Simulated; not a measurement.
# COK, PBE: a self-consistent calculation at fixed positions

Program: an electronic-structure code (development build), plane waves with its own PAW datasets. The cell is a known structure type with other elements put in, at an estimated volume. It was generated, and needn't be a real material.

## Input

Lengths are in Å, energies in eV and positions fractional. Keys for the starting density, mixing and convergence are left out.

```yaml
crystal:
  lattice:
    - [2.787218, 2.625247, 0.0]
    - [2.787218, -2.625247, 0.0]
    - [-0.290751, 0.0, -3.761482]
  atoms:
    - { symbol: C, position: [0.426, 0.426, 0.635] }
    - { symbol: O, position: [0.583, 0.583, 0.456] }
    - { symbol: K, position: [0.0, 0.0, 0.0] }
kpoints:
  mp_grid: { grid: [5, 5, 5], shift: [0.5, 0.5, 0.0] }
magnetization:
  spin_polarized: false
scf:
  occupations: { method: fermi_dirac }
  lower_state_search: "off"
hamiltonian:
  pseudopotentials: { kind: paw }
  xc: pbe
basis:
  ecutwfc: 420
```

## Result

- Free energy: -2354.2958 eV per cell, -784.7653 eV per atom (its zero depends on the PAW datasets)
- Energy extrapolated to zero smearing: -2354.2355 eV per cell
- Valence electrons: 19
- k-points at the start of the run: 39
- Spin: not polarised

Electrons near each atom are the smooth valence density's integral over a sphere (radii in Å: C 1.06, O 0.95, K 1.40). The spheres may overlap, only waves up to 11 Å⁻¹ are summed, and the values aren't ionic charges.

| Atom | Electrons |
|---|---|
| C 1 | 4.84 |
| O 2 | 6.04 |
| K 3 | 7.86 |

Long-wave Fourier components of the smooth valence density, as its integral over the cell times exp(-iG·r), in electrons:

| h k l | d, Å | Re | Im |
|---|---|---|---|
| 0 1 0 | 3.817 | -0.75 | 1.12 |
| 1 0 0 | 3.817 | -0.75 | 1.12 |
| 0 0 1 | 3.761 | -0.51 | 0.83 |
| 1 1 0 | 2.779 | 7.84 | -1.87 |
| 0 1 -1 | 2.753 | 7.84 | -0.98 |
| 1 0 -1 | 2.753 | 7.84 | -0.98 |
| 1 -1 0 | 2.625 | 10.3 | 0.00 |
| 0 1 1 | 2.611 | 10.0 | -1.69 |
| 1 0 1 | 2.611 | 10.0 | -1.69 |
| 1 1 -1 | 2.322 | 3.53 | 2.06 |
| 1 1 1 | 2.157 | -0.34 | 2.14 |
| 1 -1 1 | 2.153 | -0.65 | 0.15 |
| 1 -1 -1 | 2.153 | -0.65 | -0.15 |
| 0 2 0 | 1.908 | 4.67 | -1.57 |

This state isn't known to be the ground state.
